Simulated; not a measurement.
# Hg4Br4S4Cu4, r2SCAN: a self-consistent calculation at fixed positions

Program: an electronic-structure code (development build), plane waves with its own PAW datasets. The cell is strained, with displaced atoms. It was generated, and needn't be a real material.

## Input

Lengths are in Å, energies in eV and positions fractional. Keys for the starting density, mixing and convergence are left out.

```yaml
crystal:
  lattice:
    - [9.95328, 0.01333, -0.009691]
    - [0.012231, 9.106402, 0.022963]
    - [-0.004007, 0.010346, 4.143386]
  atoms:
    - { symbol: Hg, position: [0.253796, 0.19195, 0.462869] }
    - { symbol: Hg, position: [0.766548, 0.754482, 0.530174] }
    - { symbol: Br, position: [0.27176, 0.964775, 0.054755] }
    - { symbol: Br, position: [0.756888, 0.041928, 0.95676] }
    - { symbol: Hg, position: [0.485439, 0.496029, 0.480709] }
    - { symbol: Hg, position: [0.016337, 0.522309, 0.546713] }
    - { symbol: S, position: [0.485952, 0.259637, 0.490223] }
    - { symbol: S, position: [0.547737, 0.740209, 0.501006] }
    - { symbol: S, position: [0.97933, 0.76859, 0.462854] }
    - { symbol: S, position: [0.025644, 0.235024, 0.573246] }
    - { symbol: Br, position: [0.219368, 0.533858, 0.036441] }
    - { symbol: Br, position: [0.772551, 0.459208, 0.952738] }
    - { symbol: Cu, position: [0.572561, 0.219021, 0.959381] }
    - { symbol: Cu, position: [0.404675, 0.787902, 0.049915] }
    - { symbol: Cu, position: [0.100372, 0.800063, 0.968223] }
    - { symbol: Cu, position: [0.941301, 0.231919, 0.056298] }
kpoints:
  mp_grid: { grid: [2, 2, 4], shift: [0.0, 0.0, 0.5] }
magnetization:
  spin_polarized: false
scf:
  occupations: { method: fermi_dirac }
  lower_state_search: "off"
hamiltonian:
  pseudopotentials: { kind: paw }
  xc: r2scan
basis:
  ecutwfc: 500
```

## Result

- Free energy: -96633.8925 eV per cell, -6039.6183 eV per atom (its zero depends on the PAW datasets)
- Energy extrapolated to zero smearing: -96633.8921 eV per cell
- Valence electrons: 208
- k-points at the start of the run: 8
- Spin: not polarised

Electrons near each atom are the smooth valence density's integral over a sphere (radii in Å: Hg 1.40, Br 1.40, S 1.32, Cu 1.40). The spheres may overlap, only waves up to 11 Å⁻¹ are summed, and the values aren't ionic charges.

| Atom | Electrons |
|---|---|
| Hg 1 | 18.69 |
| Hg 2 | 18.95 |
| Br 3 | 6.45 |
| Br 4 | 6.14 |
| Hg 5 | 18.84 |
| Hg 6 | 18.62 |
| S 7 | 5.76 |
| S 8 | 5.64 |
| S 9 | 5.74 |
| S 10 | 5.49 |
| Br 11 | 6.10 |
| Br 12 | 6.10 |
| Cu 13 | 18.57 |
| Cu 14 | 18.63 |
| Cu 15 | 18.50 |
| Cu 16 | 18.59 |

Long-wave Fourier components of the smooth valence density, as its integral over the cell times exp(-iG·r), in electrons:

| h k l | d, Å | Re | Im |
|---|---|---|---|
| 1 0 0 | 9.953 | 3.56 | -9.06 |
| 0 1 0 | 9.106 | -14.1 | 1.82 |
| 1 1 0 | 6.728 | 0.74 | -2.08 |
| 1 -1 0 | 6.710 | -2.63 | -9.52 |
| 2 0 0 | 4.977 | 31.1 | 0.75 |
| 0 2 0 | 4.553 | -56.1 | -5.76 |
| 2 1 0 | 4.372 | -32.7 | -10.2 |
| 2 -1 0 | 4.362 | -27.5 | 10.8 |
| 1 2 0 | 4.145 | 1.85 | -5.09 |
| 0 0 1 | 4.143 | 4.76 | -0.77 |
| 1 -2 0 | 4.136 | -3.63 | -2.63 |
| 1 0 -1 | 3.828 | 11.6 | -8.79 |
| 1 0 1 | 3.822 | -9.84 | 1.96 |
| 0 1 1 | 3.779 | 32.5 | -7.61 |

This state isn't known to be the ground state.
